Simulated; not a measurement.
# Lu4Ba3O9, PBE: a self-consistent calculation at fixed positions

Program: an electronic-structure code (development build), plane waves with its own PAW datasets. The cell is a slab in vacuum. It was generated, and needn't be a real material.

## Input

Lengths are in Å, energies in eV and positions fractional. Keys for the starting density, mixing and convergence are left out.

```yaml
crystal:
  lattice:
    - [6.11173, 0.0, 0.0]
    - [-3.060111, 8.780127, 0.0]
    - [0.0, 0.0, 21.51790546]
  atoms:
    - { symbol: Lu, position: [0.698057, 0.217643, 0.53244543] }
    - { symbol: Ba, position: [0.082534, 0.959997, 0.43155335] }
    - { symbol: Lu, position: [0.896203, 0.594163, 0.39501986] }
    - { symbol: Ba, position: [0.308153, 0.466307, 0.46649452] }
    - { symbol: Lu, position: [0.132944, 0.060035, 0.60498014] }
    - { symbol: Lu, position: [0.533745, 0.876431, 0.50552563] }
    - { symbol: Ba, position: [0.929386, 0.652422, 0.56633403] }
    - { symbol: O, position: [0.478494, 0.650987, 0.56941176] }
    - { symbol: O, position: [0.682168, 0.740484, 0.43131413] }
    - { symbol: O, position: [0.174034, 0.721229, 0.46526927] }
    - { symbol: O, position: [0.501278, 0.278717, 0.59922165] }
    - { symbol: O, position: [0.047827, 0.301994, 0.56783814] }
    - { symbol: O, position: [0.713544, 0.379416, 0.46089526] }
    - { symbol: O, position: [0.359029, 0.989796, 0.5653166] }
    - { symbol: O, position: [0.871038, 0.016437, 0.55068302] }
    - { symbol: O, position: [0.595221, 0.071304, 0.43882342] }
kpoints:
  mp_grid: { grid: [3, 2, 1], shift: [0.5, 0.5, 0.0] }
magnetization:
  spin_polarized: false
scf:
  occupations: { method: fermi_dirac }
  lower_state_search: "off"
hamiltonian:
  pseudopotentials: { kind: paw }
  xc: pbe
efield:
  axis: 3
  dipole_correction: true
basis:
  ecutwfc: 420
```

## Result

- Free energy: -81897.9544 eV per cell, -5118.6222 eV per atom (its zero depends on the PAW datasets)
- Energy extrapolated to zero smearing: -81897.8021 eV per cell
- Valence electrons: 184
- k-points at the start of the run: 3
- Spin: not polarised

Electrons near each atom are the smooth valence density's integral over a sphere (radii in Å: Lu 1.40, Ba 1.40, O 0.95). The spheres may overlap, only waves up to 11 Å⁻¹ are summed, and the values aren't ionic charges.

| Atom | Electrons |
|---|---|
| Lu 1 | 23.20 |
| Ba 2 | 7.38 |
| Lu 3 | 22.79 |
| Ba 4 | 7.35 |
| Lu 5 | 23.48 |
| Lu 6 | 23.04 |
| Ba 7 | 7.33 |
| O 8 | 5.46 |
| O 9 | 5.56 |
| O 10 | 5.64 |
| O 11 | 5.52 |
| O 12 | 5.52 |
| O 13 | 5.56 |
| O 14 | 5.75 |
| O 15 | 5.74 |
| O 16 | 5.53 |

Long-wave Fourier components of the smooth valence density, as its integral over the cell times exp(-iG·r), in electrons:

| h k l | d, Å | Re | Im |
|---|---|---|---|
| 0 0 1 | 21.518 | -165 | 9.05 |
| 0 0 2 | 10.759 | 116 | -16.2 |
| 0 1 0 | 8.780 | 23.7 | 3.21 |
| 0 1 1 | 8.129 | -2.00 | 20.7 |
| 0 1 -1 | 8.129 | -43.4 | -26.2 |
| 0 0 3 | 7.173 | -54.5 | 19.7 |
| 0 1 2 | 6.803 | -13.8 | -35.5 |
| 0 1 -2 | 6.803 | 53.4 | 38.6 |
| 1 -1 0 | 5.773 | -19.4 | -18.5 |
| 1 0 0 | 5.771 | 1.34 | 21.9 |
| 1 -1 1 | 5.576 | 15.7 | 22.2 |
| 1 -1 -1 | 5.576 | 28.3 | -0.18 |
| 1 0 1 | 5.574 | 19.3 | -26.4 |
| 1 0 -1 | 5.574 | -10.6 | -17.1 |

This state isn't known to be the ground state.
